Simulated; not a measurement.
# MnAuSb, a composed functional: a self-consistent calculation at fixed positions

Program: an electronic-structure code (development build), plane waves with its own PAW datasets. The cell is strained, with displaced atoms. It was generated, and needn't be a real material.

## Input

Lengths are in Å, energies in eV and positions fractional. Keys for the starting density, mixing and convergence are left out.

```yaml
crystal:
  lattice:
    - [-0.08249, 3.347637, 3.299471]
    - [3.142734, -0.051864, 3.268845]
    - [3.126149, 3.300426, -0.035279]
  atoms:
    - { symbol: Mn, position: [0.500796, 0.504845, 0.461816] }
    - { symbol: Au, position: [0.247988, 0.237627, 0.258481] }
    - { symbol: Sb, position: [0.994285, 0.997373, 0.017991] }
kpoints:
  mp_grid: { grid: [5, 5, 5], shift: [0.0, 0.5, 0.0] }
magnetization:
  spin_polarized: false
scf:
  occupations: { method: fermi_dirac }
  lower_state_search: "off"
hamiltonian:
  pseudopotentials: { kind: paw }
  xc: { exchange: slater, correlation: lda }
basis:
  ecutwfc: 420
```

## Result

- Free energy: -23038.9095 eV per cell, -7679.6365 eV per atom (its zero depends on the PAW datasets)
- Energy extrapolated to zero smearing: -23038.7351 eV per cell
- Valence electrons: 49
- k-points at the start of the run: 63
- Spin: not polarised

Electrons near each atom are the smooth valence density's integral over a sphere (radii in Å: Mn 1.40, Au 1.40, Sb 1.40). The spheres may overlap, only waves up to 11 Å⁻¹ are summed, and the values aren't ionic charges.

| Atom | Electrons |
|---|---|
| Mn 1 | 14.02 |
| Au 2 | 17.90 |
| Sb 3 | 13.01 |

Long-wave Fourier components of the smooth valence density, as its integral over the cell times exp(-iG·r), in electrons:

| h k l | d, Å | Re | Im |
|---|---|---|---|
| 1 0 0 | 3.842 | -1.08 | -13.5 |
| 0 1 0 | 3.793 | -0.19 | -13.3 |
| 0 0 1 | 3.768 | -1.74 | -17.8 |
| 1 1 1 | 3.713 | -1.58 | 10.7 |
| 1 0 1 | 3.349 | 7.54 | 2.38 |
| 1 1 0 | 3.301 | 7.85 | -1.03 |
| 0 1 1 | 3.174 | 7.41 | 1.07 |
| 0 1 -1 | 2.353 | 24.3 | -0.27 |
| 2 1 1 | 2.349 | 24.5 | 2.02 |
| 1 -1 0 | 2.340 | 24.5 | -0.22 |
| 1 0 -1 | 2.312 | 23.9 | -0.50 |
| 1 1 2 | 2.269 | 22.8 | 2.37 |
| 1 2 1 | 2.265 | 23.5 | 2.16 |
| 2 0 1 | 2.027 | -1.30 | 5.12 |

This state isn't known to be the ground state.
